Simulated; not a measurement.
# H2Sn2B2W2, PBEsol: a self-consistent calculation at fixed positions

Program: an electronic-structure code (development build), plane waves with its own PAW datasets. The cell is a known structure type with other elements put in, at an estimated volume. It was generated, and needn't be a real material.

## Input

Lengths are in Å, energies in eV and positions fractional. Keys for the starting density, mixing and convergence are left out.

```yaml
crystal:
  lattice:
    - [0.0, 6.85134512, 0.0]
    - [3.95563119, 0.0, 0.0]
    - [0.0, 0.0, 4.48124976]
  atoms:
    - { symbol: H, position: [0.16665, 0.50005, 0.964] }
    - { symbol: H, position: [0.66665, 5.0e-05, 0.964] }
    - { symbol: Sn, position: [0.33335, 0.99995, 0.4465] }
    - { symbol: Sn, position: [0.83335, 0.49995, 0.4465] }
    - { symbol: B, position: [0.16665, 0.50005, 0.6164] }
    - { symbol: B, position: [0.66665, 5.0e-05, 0.6164] }
    - { symbol: W, position: [0.0, 0.0, 0.0], spin: 1.0 }
    - { symbol: W, position: [0.5, 0.5, 0.0], spin: 1.0 }
kpoints:
  mp_grid: { grid: [3, 5, 4], shift: [0.0, 0.0, 0.0] }
magnetization:
  spin_polarized: true
scf:
  occupations: { method: tetrahedron }
hamiltonian:
  pseudopotentials: { kind: paw }
  xc: pbesol
basis:
  ecutwfc: 420
```

## Result

- Free energy: -32737.4481 eV per cell, -4092.1810 eV per atom (its zero depends on the PAW datasets)
- Valence electrons: 64
- k-points at the start of the run: 31
- Spin: collinear
- Total spin moment of the cell: about 4.8 μB

Electrons near each atom are the smooth valence density's integral over a sphere (radii in Å: H 0.66, Sn 1.40, B 1.15, W 1.40). The spheres may overlap, only waves up to 11 Å⁻¹ are summed, and the values aren't ionic charges. The spin moments are the program's own, from other spheres that don't overlap.

| Atom | Electrons | Spin moment, μB |
|---|---|---|
| H 1 | 0.60 | -0.01 |
| H 2 | 0.60 | -0.01 |
| Sn 3 | 12.34 | 0.01 |
| Sn 4 | 12.34 | 0.01 |
| B 5 | 2.54 | 0.03 |
| B 6 | 2.54 | 0.03 |
| W 7 | 12.02 | 1.27 |
| W 8 | 12.02 | 1.27 |

Long-wave Fourier components of the smooth valence density, as its integral over the cell times exp(-iG·r), in electrons:

| h k l | d, Å | Re | Im |
|---|---|---|---|
| 0 0 1 | 4.481 | -1.26 | -3.95 |
| 1 1 0 | 3.426 | 5.38 | -11.7 |
| 1 -1 0 | 3.426 | 5.37 | -11.7 |
| 2 0 0 | 3.426 | 5.38 | 11.7 |
| 1 1 1 | 2.722 | 14.5 | 13.3 |
| 1 1 -1 | 2.722 | 25.9 | 10.0 |
| 1 -1 1 | 2.722 | 14.5 | 13.3 |
| 1 -1 -1 | 2.722 | 25.9 | 10.0 |
| 2 0 1 | 2.722 | 25.9 | -10.0 |
| 2 0 -1 | 2.722 | 14.5 | -13.3 |
| 0 0 2 | 2.241 | 20.1 | 6.58 |
| 0 2 0 | 1.978 | 19.5 | 0.01 |
| 3 1 0 | 1.978 | 19.5 | 0.00 |
| 3 -1 0 | 1.978 | 19.5 | 0.00 |

This state isn't known to be the ground state.
